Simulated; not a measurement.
# NaLi5Sn4Sc, a composed functional: a self-consistent calculation at fixed positions

Program: an electronic-structure code (development build), plane waves with its own PAW datasets. The cell is a crystal's, with a point defect. It was generated, and needn't be a real material.

## Input

Lengths are in Å, energies in eV and positions fractional. Keys for the starting density, mixing and convergence are left out.

```yaml
crystal:
  lattice:
    - [5.111994, 0.03844, 0.095026]
    - [-2.522707, 4.165207, 0.137282]
    - [-2.33158, 1.854606, 11.134731]
  atoms:
    - { symbol: Na, position: [0.483976, 0.474258, 0.477762] }
    - { symbol: Li, position: [0.629941, 0.520704, 0.775507] }
    - { symbol: Li, position: [0.873951, 0.074044, 0.811704] }
    - { symbol: Sn, position: [0.771422, 0.250746, 0.310125] }
    - { symbol: Sn, position: [0.673722, 0.348653, 0.067265] }
    - { symbol: Li, position: [0.847271, 0.187882, 0.578346] }
    - { symbol: Sn, position: [0.235576, 0.861088, 0.689609] }
    - { symbol: Li, position: [0.126346, 0.96094, 0.159617] }
    - { symbol: Sn, position: [0.323787, 0.694284, 0.920599] }
    - { symbol: Li, position: [0.113465, 0.848337, 0.417576] }
    - { symbol: Sc, position: [0.401698, 0.423006, 0.232829] }
kpoints:
  mp_grid: { grid: [4, 5, 2], shift: [0.0, 0.0, 0.0] }
magnetization:
  spin_polarized: false
scf:
  occupations: { method: gaussian, width: 0.0253 }
  lower_state_search: "off"
hamiltonian:
  pseudopotentials: { kind: paw }
  xc: { exchange: r2scan, correlation: pbesol }
basis:
  ecutwfc: 500
```

## Result

- Free energy: -28852.0686 eV per cell, -2622.9153 eV per atom (its zero depends on the PAW datasets)
- Energy extrapolated to zero smearing: -28852.0671 eV per cell
- Valence electrons: 91
- k-points at the start of the run: 22
- Spin: not polarised

Electrons near each atom are the smooth valence density's integral over a sphere (radii in Å: Na 1.40, Li 1.40, Sn 1.40, Sc 1.40). The spheres may overlap, only waves up to 11 Å⁻¹ are summed, and the values aren't ionic charges.

| Atom | Electrons |
|---|---|
| Na 1 | 8.34 |
| Li 2 | 2.56 |
| Li 3 | 2.56 |
| Sn 4 | 12.55 |
| Sn 5 | 12.33 |
| Li 6 | 2.54 |
| Sn 7 | 12.37 |
| Li 8 | 2.79 |
| Sn 9 | 12.26 |
| Li 10 | 2.60 |
| Sc 11 | 9.80 |

Long-wave Fourier components of the smooth valence density, as its integral over the cell times exp(-iG·r), in electrons:

| h k l | d, Å | Re | Im |
|---|---|---|---|
| 0 0 1 | 11.083 | 4.62 | -7.71 |
| 0 0 2 | 5.542 | -6.60 | 1.60 |
| 1 0 0 | 4.389 | -16.9 | -3.62 |
| 1 -1 -1 | 4.303 | -5.72 | 7.61 |
| 1 -1 0 | 4.178 | -11.9 | -8.83 |
| 1 0 -1 | 4.160 | -20.8 | -5.01 |
| 0 1 1 | 4.132 | -30.8 | 15.3 |
| 0 1 0 | 4.096 | -13.1 | -6.53 |
| 1 0 1 | 4.006 | 12.5 | 5.36 |
| 1 -1 -2 | 3.864 | 19.3 | 4.54 |
| 0 0 3 | 3.694 | 7.43 | 1.51 |
| 0 1 2 | 3.681 | -13.6 | -0.61 |
| 1 -1 1 | 3.607 | -10.0 | -5.41 |
| 0 1 -1 | 3.606 | 19.8 | -9.04 |

This state isn't known to be the ground state.
